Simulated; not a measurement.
# S2Y2F2, PBEsol: a self-consistent calculation at fixed positions

Program: an electronic-structure code (development build), plane waves with its own PAW datasets. The cell is a known structure type with other elements put in, then strained and with its atoms displaced. It was generated, and needn't be a real material.

## Input

Lengths are in Å, energies in eV and positions fractional. Keys for the starting density, mixing and convergence are left out.

```yaml
crystal:
  lattice:
    - [3.792907, 0.002449, -0.006382]
    - [0.002449, 3.790044, 0.001583]
    - [-0.011103, 0.002754, 6.595035]
  atoms:
    - { symbol: S, position: [0.276887, 0.264862, 0.626822] }
    - { symbol: S, position: [0.756331, 0.764192, 0.364532] }
    - { symbol: "Y", position: [0.25365, 0.253133, 0.217296] }
    - { symbol: "Y", position: [0.803071, 0.726998, 0.780345] }
    - { symbol: F, position: [0.802489, 0.263957, 0.99621] }
    - { symbol: F, position: [0.262515, 0.773789, 0.999301] }
kpoints:
  mp_grid: { grid: [5, 5, 3], shift: [0.0, 0.5, 0.5] }
magnetization:
  spin_polarized: false
scf:
  occupations: { method: fermi_dirac }
  lower_state_search: "off"
hamiltonian:
  pseudopotentials: { kind: paw }
  xc: pbesol
basis:
  ecutwfc: 420
```

## Result

- Free energy: -10973.3349 eV per cell, -1828.8892 eV per atom (its zero depends on the PAW datasets)
- Energy extrapolated to zero smearing: -10973.3349 eV per cell
- Valence electrons: 48
- k-points at the start of the run: 38
- Spin: not polarised

Electrons near each atom are the smooth valence density's integral over a sphere (radii in Å: S 1.32, Y 1.40, F 0.96). The spheres may overlap, only waves up to 11 Å⁻¹ are summed, and the values aren't ionic charges.

| Atom | Electrons |
|---|---|
| S 1 | 5.43 |
| S 2 | 5.42 |
| Y 3 | 8.88 |
| Y 4 | 8.88 |
| F 5 | 6.75 |
| F 6 | 6.75 |

Long-wave Fourier components of the smooth valence density, as its integral over the cell times exp(-iG·r), in electrons:

| h k l | d, Å | Re | Im |
|---|---|---|---|
| 0 0 1 | 6.595 | 9.77 | 0.02 |
| 1 0 0 | 3.793 | 3.04 | -0.63 |
| 0 1 0 | 3.790 | -0.73 | -0.11 |
| 0 0 2 | 3.297 | 0.09 | 0.13 |
| 1 0 -1 | 3.293 | 8.58 | -1.91 |
| 0 1 1 | 3.287 | -6.37 | -1.16 |
| 0 1 -1 | 3.285 | 6.76 | 1.14 |
| 1 0 1 | 3.283 | -4.51 | 1.22 |
| 1 1 0 | 2.683 | -3.60 | -1.36 |
| 1 -1 0 | 2.679 | 2.81 | -1.31 |
| 1 0 -2 | 2.493 | 6.85 | -1.26 |
| 0 1 2 | 2.489 | -5.58 | -0.10 |
| 0 1 -2 | 2.487 | 7.40 | -0.36 |
| 1 1 -1 | 2.486 | 10.6 | -3.66 |

This state isn't known to be the ground state.
